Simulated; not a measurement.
# V2F4, r2SCAN +U with spin-orbit coupling: a self-consistent calculation at fixed positions

Program: an electronic-structure code (development build), plane waves with its own PAW datasets. The cell is a known structure type with other elements put in, at an estimated volume. It was generated, and needn't be a real material.

## Input

Lengths are in Å, energies in eV and positions fractional. Keys for the starting density, mixing and convergence are left out.

```yaml
crystal:
  lattice:
    - [4.82145821, 0.0, 0.0]
    - [0.0, 4.82145821, 0.0]
    - [0.0, 0.0, 3.16939364]
  atoms:
    - { symbol: V, position: [0.0, 0.0, 0.0] }
    - { symbol: V, position: [0.5, 0.5, 0.5] }
    - { symbol: F, position: [0.304, 0.304, 0.0] }
    - { symbol: F, position: [0.696, 0.696, 0.0] }
    - { symbol: F, position: [0.804, 0.196, 0.5] }
    - { symbol: F, position: [0.196, 0.804, 0.5] }
kpoints:
  mp_grid: { grid: [4, 4, 6], shift: [0.0, 0.0, 0.5] }
magnetization:
  noncollinear: true
  spin_orbit: true
scf:
  occupations: { method: fermi_dirac, width: 0.0199 }
hamiltonian:
  pseudopotentials: { kind: paw_fr }
  xc: r2scan
  hubbard:
    projectors: all-electron-ortho-atomic
    sites: [{ species: V, l: d, u: 6.69, j: 0.57 }]
basis:
  ecutwfc: 500
```

## Result

- Free energy: -9066.4034 eV per cell, -1511.0672 eV per atom (its zero depends on the PAW datasets)
- Energy extrapolated to zero smearing: -9066.3983 eV per cell
- Valence electrons: 54
- k-points at the start of the run: 18
- Spin: spinor wavefunctions, with every site's spin moment under 0.01 μB

Electrons near each atom are the smooth valence density's integral over a sphere (radii in Å: V 1.40, F 0.96). The spheres may overlap, only waves up to 11 Å⁻¹ are summed, and the values aren't ionic charges.

| Atom | Electrons |
|---|---|
| V 1 | 12.22 |
| V 2 | 12.22 |
| F 3 | 6.80 |
| F 4 | 6.80 |
| F 5 | 6.80 |
| F 6 | 6.80 |

Eigenvalues of the Hubbard occupation matrices (spin and orbital together):

- V 1 3d: 0.03 0.03 0.08 0.08 0.09 0.09 0.53 0.53 1.00 1.00
- V 2 3d: 0.03 0.03 0.08 0.08 0.09 0.09 0.53 0.53 1.00 1.00

Long-wave Fourier components of the smooth valence density, as its integral over the cell times exp(-iG·r), in electrons:

| h k l | d, Å | Re | Im |
|---|---|---|---|
| 1 1 0 | 3.409 | 20.6 | 0.00 |
| 1 -1 0 | 3.409 | 20.6 | 0.00 |
| 0 1 1 | 2.648 | 8.33 | 0.00 |
| 0 1 -1 | 2.648 | 8.33 | 0.00 |
| 1 0 1 | 2.648 | 8.33 | 0.00 |
| 1 0 -1 | 2.648 | 8.33 | 0.00 |
| 0 2 0 | 2.411 | -0.77 | 0.00 |
| 2 0 0 | 2.411 | -0.77 | 0.00 |
| 1 1 1 | 2.321 | -16.4 | 0.00 |
| 1 1 -1 | 2.321 | -16.4 | 0.00 |
| 1 -1 1 | 2.321 | 16.4 | 0.00 |
| 1 -1 -1 | 2.321 | 16.4 | 0.00 |
| 1 2 0 | 2.156 | 10.2 | 0.00 |
| 1 -2 0 | 2.156 | -10.2 | 0.00 |

A later search on this cell and these settings reached a lower state, so the state above isn't the ground state.
